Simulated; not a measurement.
# NC2S2Cl3, r2SCAN: a self-consistent calculation at fixed positions

Program: an electronic-structure code (development build), plane waves with its own PAW datasets. The system is an isolated atom, molecule or cluster in a periodic box.

## Input

Lengths are in Å, energies in eV and positions fractional. Keys for the starting density, mixing and convergence are left out.

```yaml
crystal:
  lattice:
    - [11.330463, 0.0, 0.0]
    - [0.0, 11.379152, 0.0]
    - [0.0, 0.0, 12.208307]
  atoms:
    - { symbol: "N", position: [0.517241354, 0.357579968, 0.563528701] }
    - { symbol: C, position: [0.404418986, 0.413448988, 0.539858663], spin: 1.0 }
    - { symbol: S, position: [0.415307344, 0.559539138, 0.53761114] }
    - { symbol: C, position: [0.533359736, 0.56616358, 0.431245676], spin: 1.0 }
    - { symbol: S, position: [0.567778428, 0.341490192, 0.672049864] }
    - { symbol: Cl, position: [0.340689808, 0.354361651, 0.422718457] }
    - { symbol: Cl, position: [0.485269434, 0.658509808, 0.327950136] }
    - { symbol: Cl, position: [0.659310192, 0.627119441, 0.496227484] }
kpoints:
  mp_grid: { grid: [1, 1, 1], shift: [0.0, 0.0, 0.0] }
magnetization:
  spin_polarized: true
scf:
  occupations: { method: gaussian, width: 0.0112 }
hamiltonian:
  pseudopotentials: { kind: paw }
  xc: r2scan
basis:
  ecutwfc: 500
```

## Result

- Free energy: -5944.7669 eV per cell, -743.0959 eV per atom (its zero depends on the PAW datasets)
- Energy extrapolated to zero smearing: -5944.7669 eV per cell
- Valence electrons: 46
- k-points at the start of the run: 1
- Spin: collinear
- Total spin moment of the cell: about 0.0 μB

Electrons near each atom are the smooth valence density's integral over a sphere (radii in Å: N 1.02, C 1.06, S 1.32, Cl 1.28). The spheres may overlap, only waves up to 11 Å⁻¹ are summed, and the values aren't ionic charges. The spin moments are the program's own, from other spheres that don't overlap.

| Atom | Electrons | Spin moment, μB |
|---|---|---|
| N 1 | 5.37 | -0.29 |
| C 2 | 4.37 | 0.14 |
| S 3 | 5.84 | 0.01 |
| C 4 | 3.90 | 0.40 |
| S 5 | 6.09 | -0.16 |
| Cl 6 | 6.38 | 0.03 |
| Cl 7 | 6.37 | 0.06 |
| Cl 8 | 6.33 | 0.06 |

Long-wave Fourier components of the smooth valence density, as the integral over the cell of the density times exp(-iG·r), in electrons:

| h k l | d, Å | Re | Im |
|---|---|---|---|
| 0 0 1 | 12.208 | -35.7 | -1.68 |
| 0 1 0 | 11.379 | -30.4 | -1.82 |
| 1 0 0 | 11.331 | -35.4 | -2.01 |
| 0 1 1 | 8.324 | 33.0 | 2.30 |
| 0 1 -1 | 8.324 | 16.1 | 0.78 |
| 1 0 1 | 8.305 | 23.1 | 2.98 |
| 1 0 -1 | 8.305 | 30.3 | 1.28 |
| 1 1 0 | 8.029 | 17.7 | 3.06 |
| 1 -1 0 | 8.029 | 29.2 | 0.82 |
| 1 1 1 | 6.708 | -19.4 | -0.20 |
| 1 1 -1 | 6.708 | -5.29 | -6.21 |
| 1 -1 1 | 6.708 | -14.6 | -4.22 |
| 1 -1 -1 | 6.708 | -34.8 | 3.11 |
| 0 0 2 | 6.104 | 15.9 | 1.57 |

This state isn't known to be the ground state.
